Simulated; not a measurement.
# SmCo5, a composed functional: a self-consistent calculation at fixed positions

Program: an electronic-structure code (development build), plane waves with its own PAW datasets. The cell matches entry 1524132 of the Crystallography Open Database, at 1.028 times its volume per atom.

## Input

Lengths are in Å, energies in eV and positions fractional. Keys for the starting density, mixing and convergence are left out.

```yaml
crystal:
  lattice:
    - [5.048402, 0.0, 0.0]
    - [-2.524201, 4.372045, 0.0]
    - [0.0, 0.0, 4.000773]
  atoms:
    - { symbol: Sm, position: [0.0, 0.0, 0.0] }
    - { symbol: Co, position: [0.3333, 0.6667, 0.0] }
    - { symbol: Co, position: [0.6666, 0.3333, 0.0] }
    - { symbol: Co, position: [0.5, 0.0, 0.5] }
    - { symbol: Co, position: [0.5, 0.5, 0.5] }
    - { symbol: Co, position: [0.0, 0.5, 0.5] }
kpoints:
  mp_grid: { grid: [3, 3, 3], shift: [0, 0, 0] }
magnetization:
  spin_polarized: false
scf:
  occupations: { method: fermi_dirac }
hamiltonian:
  pseudopotentials: { kind: paw }
  xc:
    exchange: hjs_pbesol
    correlation: pbesol
    exx: { coeff: 0.22, omega: 0.157 }
basis:
  ecutwfc: 420
```

## Result

The hybrid ran on the mesh above. Its free energy and density were then corrected to a 4×4×5 mesh, by adding the change that a PBEsol run showed between the two meshes.

- Free energy: -33656.0511 eV per cell, -5609.3418 eV per atom (its zero depends on the PAW datasets)
- Valence electrons: 101
- Spin: not polarised

Electrons near each atom are the smooth valence density's integral over a sphere (radii in Å: Sm 1.40, Co 1.39). The spheres may overlap, only waves up to 11 Å⁻¹ are summed, and the values aren't ionic charges.

| Atom | Electrons |
|---|---|
| Sm 1 | 13.73 |
| Co 2 | 16.84 |
| Co 3 | 16.84 |
| Co 4 | 16.86 |
| Co 5 | 16.85 |
| Co 6 | 16.85 |

Long-wave Fourier components of the smooth valence density, as its integral over the cell times exp(-iG·r), in electrons:

| h k l | d, Å | Re | Im |
|---|---|---|---|
| 0 1 0 | 4.372 | -17.7 | 0.00 |
| 1 0 0 | 4.372 | -17.7 | 0.00 |
| 1 -1 0 | 4.372 | -17.7 | 0.00 |
| 0 0 1 | 4.001 | -3.25 | 0.00 |
| 0 1 1 | 2.951 | 8.49 | 0.00 |
| 0 1 -1 | 2.951 | 8.49 | 0.00 |
| 1 0 1 | 2.951 | 8.49 | 0.00 |
| 1 0 -1 | 2.951 | 8.49 | 0.00 |
| 1 -1 1 | 2.951 | 8.49 | 0.00 |
| 1 -1 -1 | 2.951 | 8.49 | 0.00 |
| 1 1 0 | 2.524 | 18.4 | 0.01 |
| 1 -2 0 | 2.524 | 18.4 | 0.01 |
| 2 -1 0 | 2.524 | 18.5 | 0.01 |
| 0 2 0 | 2.186 | 26.4 | 0.00 |

This state isn't known to be the ground state.
